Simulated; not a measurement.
# Si2Ca4Ir4, a composed functional: a self-consistent calculation at fixed positions

Program: an electronic-structure code (development build), plane waves with its own PAW datasets. The cell is strained, with displaced atoms. It was generated, and needn't be a real material.

## Input

Lengths are in Å, energies in eV and positions fractional. Keys for the starting density, mixing and convergence are left out.

```yaml
crystal:
  lattice:
    - [4.807696, 2.841422, -0.102914]
    - [4.933395, -3.049798, 0.052028]
    - [1.343741, 0.163208, -7.181138]
  atoms:
    - { symbol: Si, position: [0.552552, 0.466684, 0.774169] }
    - { symbol: Si, position: [0.408123, 0.545139, 0.280031] }
    - { symbol: Ca, position: [0.734127, 0.997999, 0.131252] }
    - { symbol: Ca, position: [0.013446, 0.30517, 0.322411] }
    - { symbol: Ca, position: [0.266332, 0.007611, 0.814615] }
    - { symbol: Ca, position: [0.953407, 0.678665, 0.649853] }
    - { symbol: Ir, position: [0.801765, 0.509584, 0.989485] }
    - { symbol: Ir, position: [0.470598, 0.244346, 0.525986] }
    - { symbol: Ir, position: [0.276885, 0.491331, 0.037353] }
    - { symbol: Ir, position: [0.469663, 0.805844, 0.466671] }
kpoints:
  mp_grid: { grid: [4, 4, 3], shift: [0.0, 0.5, 0.5] }
magnetization:
  spin_polarized: false
scf:
  occupations: { method: fermi_dirac }
  lower_state_search: "off"
hamiltonian:
  pseudopotentials: { kind: paw }
  xc: { exchange: { b88: 0.12, rpw86: 0.88 }, correlation: pbesol }
basis:
  ecutwfc: 420
```

## Result

- Free energy: -56744.6752 eV per cell, -5674.4675 eV per atom (its zero depends on the PAW datasets)
- Energy extrapolated to zero smearing: -56744.6165 eV per cell
- Valence electrons: 116
- k-points at the start of the run: 24
- Spin: not polarised

Electrons near each atom are the smooth valence density's integral over a sphere (radii in Å: Si 1.40, Ca 1.40, Ir 1.40). The spheres may overlap, only waves up to 11 Å⁻¹ are summed, and the values aren't ionic charges.

| Atom | Electrons |
|---|---|
| Si 1 | 3.86 |
| Si 2 | 4.26 |
| Ca 3 | 8.57 |
| Ca 4 | 8.67 |
| Ca 5 | 8.66 |
| Ca 6 | 8.66 |
| Ir 7 | 16.09 |
| Ir 8 | 16.12 |
| Ir 9 | 16.39 |
| Ir 10 | 16.06 |

Long-wave Fourier components of the smooth valence density, as its integral over the cell times exp(-iG·r), in electrons:

| h k l | d, Å | Re | Im |
|---|---|---|---|
| 0 0 1 | 7.166 | 0.34 | -2.43 |
| 0 1 0 | 5.129 | -18.4 | -1.15 |
| 1 0 0 | 4.896 | -16.2 | -4.73 |
| 1 1 0 | 4.778 | -14.4 | -0.12 |
| 1 1 1 | 4.380 | 6.23 | -0.04 |
| 1 0 1 | 4.340 | 23.2 | 6.21 |
| 0 1 1 | 4.286 | -25.3 | 2.09 |
| 0 1 -1 | 4.064 | -13.9 | -2.30 |
| 1 0 -1 | 3.799 | 14.2 | 5.43 |
| 1 1 -1 | 3.666 | 2.74 | 4.08 |
| 0 0 2 | 3.583 | 29.6 | -4.43 |
| 1 1 2 | 3.172 | 26.7 | 6.90 |
| 1 0 2 | 3.110 | -13.5 | -0.35 |
| 0 1 2 | 3.018 | -13.7 | 4.03 |

This state isn't known to be the ground state.
